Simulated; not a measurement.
# Bi2Pb4Se2S5, PBE: a self-consistent calculation at fixed positions

Program: an electronic-structure code (development build), plane waves with its own PAW datasets. The cell is a known structure type with other elements put in, then strained and with its atoms displaced. It was generated, and needn't be a real material.

## Input

Lengths are in Å, energies in eV and positions fractional. Keys for the starting density, mixing and convergence are left out.

```yaml
crystal:
  lattice:
    - [2.12363, 3.683819, -0.020244]
    - [-2.135934, 3.690922, 0.007382]
    - [-0.150925, -2.499917, 23.954608]
  atoms:
    - { symbol: Bi, position: [0.546408, 0.531035, 0.634563] }
    - { symbol: Bi, position: [0.45728, 0.498262, 0.356017] }
    - { symbol: Pb, position: [0.906431, 0.991508, 0.78765] }
    - { symbol: Pb, position: [0.023818, 0.114546, 0.209262] }
    - { symbol: Pb, position: [0.288627, 0.253302, 0.922328] }
    - { symbol: Pb, position: [0.670257, 0.700528, 0.073976] }
    - { symbol: Se, position: [0.832319, 0.917488, 0.561333] }
    - { symbol: Se, position: [0.19336, 0.143835, 0.432733] }
    - { symbol: S, position: [0.326448, 0.142047, 0.724768] }
    - { symbol: S, position: [0.777458, 0.772723, 0.295833] }
    - { symbol: S, position: [0.627393, 0.647971, 0.857248] }
    - { symbol: S, position: [0.393068, 0.322666, 0.144] }
    - { symbol: S, position: [0.039778, 0.032157, 1.5e-05] }
kpoints:
  mp_grid: { grid: [5, 5, 1], shift: [0.0, 0.5, 0.5] }
magnetization:
  spin_polarized: false
scf:
  occupations: { method: fermi_dirac }
  lower_state_search: "off"
hamiltonian:
  pseudopotentials: { kind: paw }
  xc: pbe
basis:
  ecutwfc: 420
```

## Result

- Free energy: -87871.7402 eV per cell, -6759.3646 eV per atom (its zero depends on the PAW datasets)
- Energy extrapolated to zero smearing: -87871.7353 eV per cell
- Valence electrons: 148
- k-points at the start of the run: 13
- Spin: not polarised

Electrons near each atom are the smooth valence density's integral over a sphere (radii in Å: Bi 1.40, Pb 1.40, Se 1.40, S 1.32). The spheres may overlap, only waves up to 11 Å⁻¹ are summed, and the values aren't ionic charges.

| Atom | Electrons |
|---|---|
| Bi 1 | 12.56 |
| Bi 2 | 12.61 |
| Pb 3 | 11.93 |
| Pb 4 | 11.86 |
| Pb 5 | 11.91 |
| Pb 6 | 11.86 |
| Se 7 | 14.75 |
| Se 8 | 14.78 |
| S 9 | 5.25 |
| S 10 | 5.24 |
| S 11 | 5.29 |
| S 12 | 5.29 |
| S 13 | 5.23 |

Long-wave Fourier components of the smooth valence density, as its integral over the cell times exp(-iG·r), in electrons:

| h k l | d, Å | Re | Im |
|---|---|---|---|
| 0 0 1 | 23.949 | -6.24 | -0.62 |
| 0 0 2 | 11.974 | 1.33 | 1.86 |
| 0 0 3 | 7.983 | 1.51 | -0.17 |
| 0 0 4 | 5.987 | -16.9 | -4.04 |
| 0 0 5 | 4.790 | 18.7 | 4.72 |
| 0 0 6 | 3.991 | -21.7 | -1.08 |
| 0 1 0 | 3.691 | 14.7 | -7.94 |
| 1 1 -1 | 3.683 | 0.69 | -8.18 |
| 1 0 0 | 3.676 | -0.87 | 1.90 |
| 0 1 -1 | 3.671 | 1.60 | -7.03 |
| 1 0 -1 | 3.669 | 9.12 | 0.80 |
| 1 1 0 | 3.667 | 4.19 | -6.80 |
| 0 1 1 | 3.625 | -7.53 | 4.79 |
| 1 1 -2 | 3.615 | -19.9 | 4.97 |

This state isn't known to be the ground state.
